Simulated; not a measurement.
# HW2Cs, r2SCAN: a self-consistent calculation at fixed positions

Program: an electronic-structure code (development build), plane waves with its own PAW datasets. The cell is a known structure type with other elements put in, at an estimated volume. It was generated, and needn't be a real material.

## Input

Lengths are in Å, energies in eV and positions fractional. Keys for the starting density, mixing and convergence are left out.

```yaml
crystal:
  lattice:
    - [2.083519, 3.608758, 0.0]
    - [-2.083519, 3.608758, 0.0]
    - [0.0, -2.405835, 5.497671]
  atoms:
    - { symbol: H, position: [0.5, 0.5, 0.5] }
    - { symbol: W, position: [0.4176, 0.4176, 0.2528] }
    - { symbol: W, position: [0.5824, 0.5824, 0.7472] }
    - { symbol: Cs, position: [0.0, 0.0, 0.0] }
kpoints:
  mp_grid: { grid: [5, 5, 4], shift: [0.0, 0.0, 0.5] }
magnetization:
  spin_polarized: false
scf:
  occupations: { method: cold, width: 0.0182 }
  lower_state_search: "off"
hamiltonian:
  pseudopotentials: { kind: paw }
  xc: r2scan
basis:
  ecutwfc: 500
```

## Result

- Free energy: -26480.0663 eV per cell, -6620.0166 eV per atom (its zero depends on the PAW datasets)
- Energy extrapolated to zero smearing: -26480.0663 eV per cell
- Valence electrons: 38
- k-points at the start of the run: 30
- Spin: not polarised

Electrons near each atom are the smooth valence density's integral over a sphere (radii in Å: H 0.66, W 1.40, Cs 1.40). The spheres may overlap, only waves up to 11 Å⁻¹ are summed, and the values aren't ionic charges.

| Atom | Electrons |
|---|---|
| H 1 | 1.36 |
| W 2 | 12.72 |
| W 3 | 12.72 |
| Cs 4 | 7.10 |

Long-wave Fourier components of the smooth valence density, as its integral over the cell times exp(-iG·r), in electrons:

| h k l | d, Å | Re | Im |
|---|---|---|---|
| 0 0 1 | 5.498 | 4.87 | 0.00 |
| 1 0 0 | 3.525 | -11.9 | 0.00 |
| 0 1 0 | 3.525 | -11.9 | 0.00 |
| 1 1 -1 | 3.525 | -11.9 | 0.00 |
| 0 1 -1 | 3.306 | 12.5 | 0.00 |
| 1 0 -1 | 3.306 | 12.5 | 0.00 |
| 1 1 0 | 3.306 | 12.5 | 0.00 |
| 0 0 2 | 2.749 | -10.1 | 0.00 |
| 1 0 1 | 2.716 | -3.32 | 0.00 |
| 0 1 1 | 2.716 | -3.32 | 0.00 |
| 1 1 -2 | 2.716 | -3.32 | 0.00 |
| 0 1 -2 | 2.435 | 10.5 | 0.00 |
| 1 0 -2 | 2.435 | 10.5 | 0.00 |
| 1 1 1 | 2.435 | 10.5 | 0.00 |

This state isn't known to be the ground state.
